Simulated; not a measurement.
# Mo2Ru2B2, r2SCAN: a self-consistent calculation at fixed positions

Program: an electronic-structure code (development build), plane waves with its own PAW datasets. The cell is a known structure type with other elements put in, at an estimated volume. It was generated, and needn't be a real material.

## Input

Lengths are in Å, energies in eV and positions fractional. Keys for the starting density, mixing and convergence are left out.

```yaml
crystal:
  lattice:
    - [3.182965, 0.0, 0.0]
    - [1.591483, -6.926659, 0.0]
    - [0.0, 0.0, -3.078482]
  atoms:
    - { symbol: Mo, position: [0.41052, 0.17896, 0.75] }
    - { symbol: Mo, position: [0.58948, 0.82104, 0.25] }
    - { symbol: Ru, position: [0.19849, 0.60302, 0.75] }
    - { symbol: Ru, position: [0.80151, 0.39698, 0.25] }
    - { symbol: B, position: [0.9662, 0.0676, 0.25] }
    - { symbol: B, position: [0.0338, 0.9324, 0.75] }
kpoints:
  mp_grid: { grid: [6, 3, 6], shift: [0.0, 0.5, 0.5] }
magnetization:
  spin_polarized: false
scf:
  occupations: { method: fermi_dirac }
  lower_state_search: "off"
hamiltonian:
  pseudopotentials: { kind: paw }
  xc: r2scan
basis:
  ecutwfc: 500
```

## Result

- Free energy: -22030.6726 eV per cell, -3671.7788 eV per atom (its zero depends on the PAW datasets)
- Energy extrapolated to zero smearing: -22030.5892 eV per cell
- Valence electrons: 66
- k-points at the start of the run: 30
- Spin: not polarised

Electrons near each atom are the smooth valence density's integral over a sphere (radii in Å: Mo 1.40, Ru 1.40, B 1.15). The spheres may overlap, only waves up to 11 Å⁻¹ are summed, and the values aren't ionic charges.

| Atom | Electrons |
|---|---|
| Mo 1 | 13.03 |
| Mo 2 | 13.03 |
| Ru 3 | 15.48 |
| Ru 4 | 15.48 |
| B 5 | 3.40 |
| B 6 | 3.40 |

Long-wave Fourier components of the smooth valence density, as its integral over the cell times exp(-iG·r), in electrons:

| h k l | d, Å | Re | Im |
|---|---|---|---|
| 0 1 0 | 6.927 | -7.66 | 0.00 |
| 0 2 0 | 3.463 | -2.94 | 0.00 |
| 1 1 0 | 3.102 | -4.31 | 0.00 |
| 1 0 0 | 3.102 | -4.30 | 0.00 |
| 0 1 1 | 2.813 | 0.89 | 0.00 |
| 0 1 -1 | 2.813 | -0.89 | 0.00 |
| 1 2 0 | 2.621 | -10.6 | 0.00 |
| 1 -1 0 | 2.621 | -10.6 | 0.00 |
| 0 3 0 | 2.309 | -4.94 | 0.00 |
| 0 2 1 | 2.301 | 21.0 | 0.00 |
| 0 2 -1 | 2.301 | -21.0 | 0.00 |
| 1 1 1 | 2.185 | -18.2 | 0.00 |
| 1 1 -1 | 2.185 | 18.2 | 0.00 |
| 1 0 1 | 2.185 | 18.2 | 0.00 |

This state isn't known to be the ground state.
